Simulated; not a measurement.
# Zr2, a composed functional: a self-consistent calculation at fixed positions

Program: an electronic-structure code (development build), plane waves with its own PAW datasets. The cell is a known structure type with other elements put in, at an estimated volume. It was generated, and needn't be a real material.

## Input

Lengths are in Å, energies in eV and positions fractional. Keys for the starting density, mixing and convergence are left out.

```yaml
crystal:
  lattice:
    - [1.72981, 2.996118, 0.0]
    - [-1.72981, 2.996118, 0.0]
    - [0.0, 0.0, 5.621883]
  atoms:
    - { symbol: Zr, position: [0.33333, 0.33334, 0.25] }
    - { symbol: Zr, position: [0.66666, 0.66667, 0.75] }
kpoints:
  mp_grid: { grid: [6, 6, 3], shift: [0.0, 0.0, 0.5] }
magnetization:
  spin_polarized: false
scf:
  occupations: { method: fermi_dirac }
  lower_state_search: "off"
hamiltonian:
  pseudopotentials: { kind: paw }
  xc: { exchange: { pbe: 0.84, slater: 0.16 }, correlation: lda }
basis:
  ecutwfc: 420
```

## Result

- Free energy: -8408.1581 eV per cell, -4204.0791 eV per atom (its zero depends on the PAW datasets)
- Energy extrapolated to zero smearing: -8408.1137 eV per cell
- Valence electrons: 24
- k-points at the start of the run: 14
- Spin: not polarised

Electrons near each atom are the smooth valence density's integral over a sphere (radii in Å: Zr 1.40). The spheres may overlap, only waves up to 11 Å⁻¹ are summed, and the values aren't ionic charges.

| Atom | Electrons |
|---|---|
| Zr 1 | 9.83 |
| Zr 2 | 9.83 |

Long-wave Fourier components of the smooth valence density, as its integral over the cell times exp(-iG·r), in electrons:

| h k l | d, Å | Re | Im |
|---|---|---|---|
| 0 1 0 | 2.996 | -5.90 | 0.00 |
| 1 0 0 | 2.996 | -5.90 | 0.00 |
| 1 1 0 | 2.996 | -5.90 | 0.00 |
| 0 0 2 | 2.811 | -10.8 | 0.00 |
| 0 1 1 | 2.644 | -8.59 | 0.00 |
| 0 1 -1 | 2.644 | 8.59 | 0.00 |
| 1 0 1 | 2.644 | -8.59 | 0.00 |
| 1 0 -1 | 2.644 | 8.59 | 0.00 |
| 1 1 1 | 2.644 | 8.59 | 0.00 |
| 1 1 -1 | 2.644 | -8.59 | 0.00 |
| 0 1 2 | 2.050 | 3.46 | 0.00 |
| 0 1 -2 | 2.050 | 3.46 | 0.00 |
| 1 0 2 | 2.050 | 3.46 | 0.00 |
| 1 0 -2 | 2.050 | 3.46 | 0.00 |

This state isn't known to be the ground state.
